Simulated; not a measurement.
# Cu2Al2O4, r2SCAN +U: a self-consistent calculation at fixed positions

Program: an electronic-structure code (development build), plane waves with its own PAW datasets. The cell is strained, with displaced atoms. It was generated, and needn't be a real material. It carries a charge of +1 e.

## Input

Lengths are in Å, energies in eV and positions fractional. Keys for the starting density, mixing and convergence are left out.

```yaml
crystal:
  lattice:
    - [2.877613, -0.006978, 0.020657]
    - [-1.44485, 2.507078, 0.024789]
    - [0.082603, 0.162153, 11.441828]
  atoms:
    - { symbol: Cu, position: [0.324673, 0.667925, 0.255236], spin: 1.0 }
    - { symbol: Cu, position: [0.672015, 0.340027, 0.755228], spin: -1.0 }
    - { symbol: Al, position: [0.002248, 0.987334, 0.996914] }
    - { symbol: Al, position: [0.010379, 0.012946, 0.487304] }
    - { symbol: O, position: [0.334636, 0.707342, 0.075204] }
    - { symbol: O, position: [0.696867, 0.369469, 0.586217] }
    - { symbol: O, position: [0.312001, 0.669622, 0.402882] }
    - { symbol: O, position: [0.689664, 0.29976, 0.918964] }
kpoints:
  mp_grid: { grid: [7, 7, 2], shift: [0.5, 0.5, 0.5] }
magnetization:
  spin_polarized: true
scf:
  occupations: { method: fermi_dirac }
hamiltonian:
  pseudopotentials: { kind: paw }
  xc: r2scan
  hubbard: { projectors: atomic, sites: [{ species: Cu, l: d, u_eff: 1.52 }] }
total_charge: 1
basis:
  ecutwfc: 500
```

## Result

- Free energy: -16633.0040 eV per cell, -2079.1255 eV per atom (its zero depends on the PAW datasets)
- Energy extrapolated to zero smearing: -16632.9860 eV per cell
- Valence electrons: 67
- k-points at the start of the run: 49
- Spin: collinear
- Total spin moment of the cell: about -0.1 μB

Electrons near each atom are the smooth valence density's integral over a sphere (radii in Å: Cu 1.40, Al 1.40, O 0.95). The spheres may overlap, only waves up to 11 Å⁻¹ are summed, and the values aren't ionic charges. The spin moments are the program's own, from other spheres that don't overlap.

| Atom | Electrons | Spin moment, μB |
|---|---|---|
| Cu 1 | 18.92 | 0.34 |
| Cu 2 | 18.51 | -0.40 |
| Al 3 | 4.10 | 0.00 |
| Al 4 | 3.26 | 0.00 |
| O 5 | 5.83 | 0.01 |
| O 6 | 5.74 | -0.02 |
| O 7 | 5.94 | 0.02 |
| O 8 | 5.87 | -0.04 |

Long-wave Fourier components of the smooth valence density, as the integral over the cell of the density times exp(-iG·r), in electrons:

| h k l | d, Å | Re | Im |
|---|---|---|---|
| 0 0 1 | 11.438 | 0.55 | -0.29 |
| 0 0 2 | 5.719 | -20.2 | 3.07 |
| 0 0 3 | 3.812 | 2.64 | 0.12 |
| 0 0 4 | 2.859 | 19.6 | -4.70 |
| 0 1 0 | 2.503 | -20.2 | 1.00 |
| 1 -1 0 | 2.500 | -23.6 | -0.57 |
| 1 0 0 | 2.489 | -18.1 | 0.18 |
| 0 1 1 | 2.459 | 31.1 | -1.95 |
| 1 0 1 | 2.446 | -31.0 | 0.91 |
| 1 -1 -1 | 2.443 | -29.5 | -1.02 |
| 1 -1 1 | 2.442 | 26.6 | 1.02 |
| 0 1 -1 | 2.431 | -27.2 | -0.04 |
| 1 0 -1 | 2.419 | 29.3 | 0.63 |
| 0 1 2 | 2.317 | 10.6 | -0.72 |

This state isn't known to be the ground state.
